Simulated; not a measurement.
# Ru2F6, PBE: a self-consistent calculation at fixed positions

Program: an electronic-structure code (development build), plane waves with its own PAW datasets. The cell is strained, with displaced atoms. It was generated, and needn't be a real material.

## Input

Lengths are in Å, energies in eV and positions fractional. Keys for the starting density, mixing and convergence are left out.

```yaml
crystal:
  lattice:
    - [-0.052929, -2.674387, 4.00271]
    - [2.305546, -1.674795, -4.119445]
    - [3.08562, 1.700442, 4.067183]
  atoms:
    - { symbol: Ru, position: [0.00424, 0.011435, 0.018889] }
    - { symbol: Ru, position: [0.458079, 0.489406, 0.4991] }
    - { symbol: F, position: [0.342747, 0.915927, 0.816687] }
    - { symbol: F, position: [0.112791, 0.258927, 0.766621] }
    - { symbol: F, position: [0.82235, 0.63051, 0.712636] }
    - { symbol: F, position: [0.617733, 0.12982, 0.242643] }
    - { symbol: F, position: [0.93971, 0.752122, 0.273638] }
    - { symbol: F, position: [0.213296, 0.343267, 0.221208] }
kpoints:
  mp_grid: { grid: [5, 5, 4], shift: [0.0, 0.5, 0.0] }
magnetization:
  spin_polarized: false
scf:
  occupations: { method: gaussian, width: 0.1388 }
  lower_state_search: "off"
hamiltonian:
  pseudopotentials: { kind: paw }
  xc: pbe
basis:
  ecutwfc: 420
```

## Result

- Free energy: -16598.8841 eV per cell, -2074.8605 eV per atom (its zero depends on the PAW datasets)
- Energy extrapolated to zero smearing: -16598.8429 eV per cell
- Valence electrons: 74
- k-points at the start of the run: 51
- Spin: not polarised

Electrons near each atom are the smooth valence density's integral over a sphere (radii in Å: Ru 1.40, F 0.96). The spheres may overlap, only waves up to 11 Å⁻¹ are summed, and the values aren't ionic charges.

| Atom | Electrons |
|---|---|
| Ru 1 | 17.38 |
| Ru 2 | 15.28 |
| F 3 | 6.93 |
| F 4 | 6.78 |
| F 5 | 6.74 |
| F 6 | 6.78 |
| F 7 | 6.67 |
| F 8 | 7.06 |

Long-wave Fourier components of the smooth valence density, as its integral over the cell times exp(-iG·r), in electrons:

| h k l | d, Å | Re | Im |
|---|---|---|---|
| 0 0 1 | 4.580 | 2.05 | -2.07 |
| 0 1 0 | 4.118 | 1.61 | -3.53 |
| 1 -1 1 | 4.059 | -0.62 | -0.32 |
| 1 0 0 | 3.996 | 6.88 | -6.35 |
| 0 1 -1 | 3.678 | 28.8 | -0.62 |
| 1 -1 0 | 3.622 | 22.4 | -2.49 |
| 1 0 1 | 3.539 | 22.4 | -1.79 |
| 0 1 1 | 2.678 | 15.5 | -3.51 |
| 1 -1 2 | 2.667 | 16.4 | -0.36 |
| 1 0 -1 | 2.665 | 11.8 | -2.56 |
| 1 -2 1 | 2.504 | 4.51 | 0.67 |
| 1 1 0 | 2.447 | 0.68 | 3.06 |
| 2 -1 1 | 2.406 | 1.06 | 3.44 |
| 0 1 -2 | 2.330 | 1.68 | -1.66 |

This state isn't known to be the ground state.
